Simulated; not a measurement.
# SnLuAu, r2SCAN: a self-consistent calculation at fixed positions

Program: an electronic-structure code (development build), plane waves with its own PAW datasets. The cell is a known structure type with other elements put in, at an estimated volume. It was generated, and needn't be a real material.

## Input

Lengths are in Å, energies in eV and positions fractional. Keys for the starting density, mixing and convergence are left out.

```yaml
crystal:
  lattice:
    - [0.0, 3.248707, 3.248707]
    - [3.248707, 0.0, 3.248707]
    - [3.248707, 3.248707, 0.0]
  atoms:
    - { symbol: Sn, position: [0.0, 0.0, 0.0] }
    - { symbol: Lu, position: [0.5, 0.5, 0.5] }
    - { symbol: Au, position: [0.25, 0.25, 0.25] }
kpoints:
  mp_grid: { grid: [5, 5, 5], shift: [0.0, 0.0, 0.0] }
magnetization:
  spin_polarized: false
scf:
  occupations: { method: gaussian, width: 0.1343 }
  lower_state_search: "off"
hamiltonian:
  pseudopotentials: { kind: paw }
  xc: r2scan
basis:
  ecutwfc: 500
```

## Result

- Free energy: -33948.4382 eV per cell, -11316.1461 eV per atom (its zero depends on the PAW datasets)
- Energy extrapolated to zero smearing: -33948.4363 eV per cell
- Valence electrons: 58
- k-points at the start of the run: 10
- Spin: not polarised

Electrons near each atom are the smooth valence density's integral over a sphere (radii in Å: Sn 1.40, Lu 1.40, Au 1.40). The spheres may overlap, only waves up to 11 Å⁻¹ are summed, and the values aren't ionic charges.

| Atom | Electrons |
|---|---|
| Sn 1 | 12.41 |
| Lu 2 | 22.92 |
| Au 3 | 18.16 |

Long-wave Fourier components of the smooth valence density, as its integral over the cell times exp(-iG·r), in electrons:

| h k l | d, Å | Re | Im |
|---|---|---|---|
| 0 0 1 | 3.751 | -9.54 | -13.9 |
| 0 1 0 | 3.751 | -9.54 | -13.9 |
| 1 0 0 | 3.751 | -9.54 | -13.9 |
| 1 1 1 | 3.751 | -9.54 | 13.9 |
| 0 1 1 | 3.249 | 14.2 | 0.00 |
| 1 0 1 | 3.249 | 14.2 | 0.00 |
| 1 1 0 | 3.249 | 14.2 | 0.00 |
| 0 1 -1 | 2.297 | 29.1 | 0.00 |
| 1 0 -1 | 2.297 | 29.1 | 0.00 |
| 1 1 2 | 2.297 | 29.1 | 0.00 |
| 1 2 1 | 2.297 | 29.1 | 0.00 |
| 1 -1 0 | 2.297 | 29.1 | 0.00 |
| 2 1 1 | 2.297 | 29.1 | 0.00 |
| 0 1 2 | 1.959 | -7.26 | 6.64 |

This state isn't known to be the ground state.
